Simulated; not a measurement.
# Ti4Ge4Dy4, PBE: a self-consistent calculation at fixed positions

Program: an electronic-structure code (development build), plane waves with its own PAW datasets. The cell is disordered. It was generated, and needn't be a real material.

## Input

Lengths are in Å, energies in eV and positions fractional. Keys for the starting density, mixing and convergence are left out.

```yaml
crystal:
  lattice:
    - [5.937484, -0.423876, 0.40898]
    - [-0.090383, 6.640579, -0.911077]
    - [0.504536, -2.056455, 7.393286]
  atoms:
    - { symbol: Ti, position: [0.586418, 0.371583, 0.62748] }
    - { symbol: Ti, position: [0.350954, 0.873758, 0.154053] }
    - { symbol: Ti, position: [0.361947, 0.614556, 0.462052] }
    - { symbol: Ti, position: [0.904692, 0.709352, 0.621537] }
    - { symbol: Ge, position: [0.034265, 0.072102, 0.883181] }
    - { symbol: Ge, position: [0.077488, 0.27186, 0.381334] }
    - { symbol: Ge, position: [0.955951, 0.822488, 0.023247] }
    - { symbol: Ge, position: [0.457749, 0.459626, 0.99438] }
    - { symbol: Dy, position: [0.501095, 0.002672, 0.812151] }
    - { symbol: Dy, position: [0.742125, 0.91843, 0.3844] }
    - { symbol: Dy, position: [0.089196, 0.415584, 0.77589] }
    - { symbol: Dy, position: [0.722439, 0.308974, 0.194825] }
kpoints:
  mp_grid: { grid: [3, 3, 3], shift: [0.5, 0.5, 0.0] }
magnetization:
  spin_polarized: false
scf:
  occupations: { method: fermi_dirac }
  lower_state_search: "off"
hamiltonian:
  pseudopotentials: { kind: paw }
  xc: pbe
basis:
  ecutwfc: 420
```

## Result

- Free energy: -69584.0230 eV per cell, -5798.6686 eV per atom (its zero depends on the PAW datasets)
- Energy extrapolated to zero smearing: -69582.5260 eV per cell
- Valence electrons: 184
- k-points at the start of the run: 14
- Spin: not polarised

Electrons near each atom are the smooth valence density's integral over a sphere (radii in Å: Ti 1.40, Ge 1.40, Dy 1.40). The spheres may overlap, only waves up to 11 Å⁻¹ are summed, and the values aren't ionic charges.

| Atom | Electrons |
|---|---|
| Ti 1 | 10.76 |
| Ti 2 | 10.66 |
| Ti 3 | 10.74 |
| Ti 4 | 10.83 |
| Ge 5 | 13.21 |
| Ge 6 | 12.94 |
| Ge 7 | 13.15 |
| Ge 8 | 12.98 |
| Dy 9 | 18.03 |
| Dy 10 | 18.05 |
| Dy 11 | 18.05 |
| Dy 12 | 18.00 |

Long-wave Fourier components of the smooth valence density, as its integral over the cell times exp(-iG·r), in electrons:

| h k l | d, Å | Re | Im |
|---|---|---|---|
| 0 0 1 | 7.006 | 8.56 | 7.84 |
| 0 1 0 | 6.150 | 3.85 | -9.91 |
| 1 0 0 | 5.895 | 3.67 | 11.8 |
| 0 1 -1 | 5.895 | 9.73 | 1.62 |
| 1 0 1 | 4.814 | 16.6 | -4.35 |
| 1 -1 1 | 4.494 | 5.05 | -21.0 |
| 1 -1 0 | 4.337 | 1.05 | 15.0 |
| 1 0 -1 | 4.258 | -17.3 | -15.6 |
| 1 1 0 | 4.179 | 2.60 | 12.1 |
| 0 1 1 | 3.927 | 12.2 | -9.02 |
| 1 1 -1 | 3.905 | 24.4 | 24.1 |
| 0 1 -2 | 3.730 | -16.2 | -0.77 |
| 0 0 2 | 3.503 | -5.35 | 17.8 |
| 1 -1 2 | 3.398 | -8.18 | 13.6 |

This state isn't known to be the ground state.
